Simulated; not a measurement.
# LaCoO3, B3LYP: a self-consistent calculation at fixed positions

Program: an electronic-structure code (development build), plane waves with its own PAW datasets. The cell matches entry 4124852 of the Crystallography Open Database, at 0.983 times its volume per atom.

## Input

Lengths are in Å, energies in eV and positions fractional. Keys for the starting density, mixing and convergence are left out.

```yaml
crystal:
  lattice:
    - [3.798032, 0.0, 0.0]
    - [0.0, 3.798032, 0.0]
    - [0.0, 0.0, 3.798032]
  atoms:
    - { symbol: La, position: [0.0, 0.0, 0.0] }
    - { symbol: Co, position: [0.5, 0.5, 0.5], spin: 3.0 }
    - { symbol: O, position: [0.5, 0.5, 0.0] }
    - { symbol: O, position: [0.0, 0.5, 0.5] }
    - { symbol: O, position: [0.5, 0.0, 0.5] }
kpoints:
  mp_grid: { grid: [5, 5, 5], shift: [0, 0, 0] }
magnetization:
  spin_polarized: true
scf:
  occupations: { method: fermi_dirac, width: 0.013 }
hamiltonian:
  pseudopotentials: { kind: paw }
  xc: b3lyp
basis:
  ecutwfc: 420
```

## Result

- Free energy: -13110.2287 eV per cell, -2622.0457 eV per atom (its zero depends on the PAW datasets)
- Energy extrapolated to zero smearing: -13110.2287 eV per cell
- Valence electrons: 46
- k-points at the start of the run: 10
- Spin: collinear, with every site's spin moment under 0.01 μB

Electrons near each atom are the smooth valence density's integral over a sphere (radii in Å: La 1.40, Co 1.39, O 0.95). The spheres may overlap, only waves up to 11 Å⁻¹ are summed, and the values aren't ionic charges.

| Atom | Electrons |
|---|---|
| La 1 | 8.11 |
| Co 2 | 17.94 |
| O 3 | 5.78 |
| O 4 | 5.78 |
| O 5 | 5.78 |

Long-wave Fourier components of the smooth valence density, as its integral over the cell times exp(-iG·r), in electrons:

| h k l | d, Å | Re | Im |
|---|---|---|---|
| 0 0 1 | 3.798 | -13.2 | 0.00 |
| 0 1 0 | 3.798 | -13.2 | 0.00 |
| 1 0 0 | 3.798 | -13.2 | 0.00 |
| 0 1 1 | 2.686 | 10.7 | 0.00 |
| 0 1 -1 | 2.686 | 10.7 | 0.00 |
| 1 0 1 | 2.686 | 10.7 | 0.00 |
| 1 0 -1 | 2.686 | 10.7 | 0.00 |
| 1 1 0 | 2.686 | 10.7 | 0.00 |
| 1 -1 0 | 2.686 | 10.7 | 0.00 |
| 1 1 1 | 2.193 | 2.05 | 0.00 |
| 1 1 -1 | 2.193 | 2.05 | 0.00 |
| 1 -1 1 | 2.193 | 2.05 | 0.00 |
| 1 -1 -1 | 2.193 | 2.05 | 0.00 |
| 0 0 2 | 1.899 | 18.7 | 0.00 |

This state isn't known to be the ground state. A hybrid can settle in a wrong state on a partly filled d or f shell, so these values are doubtful.
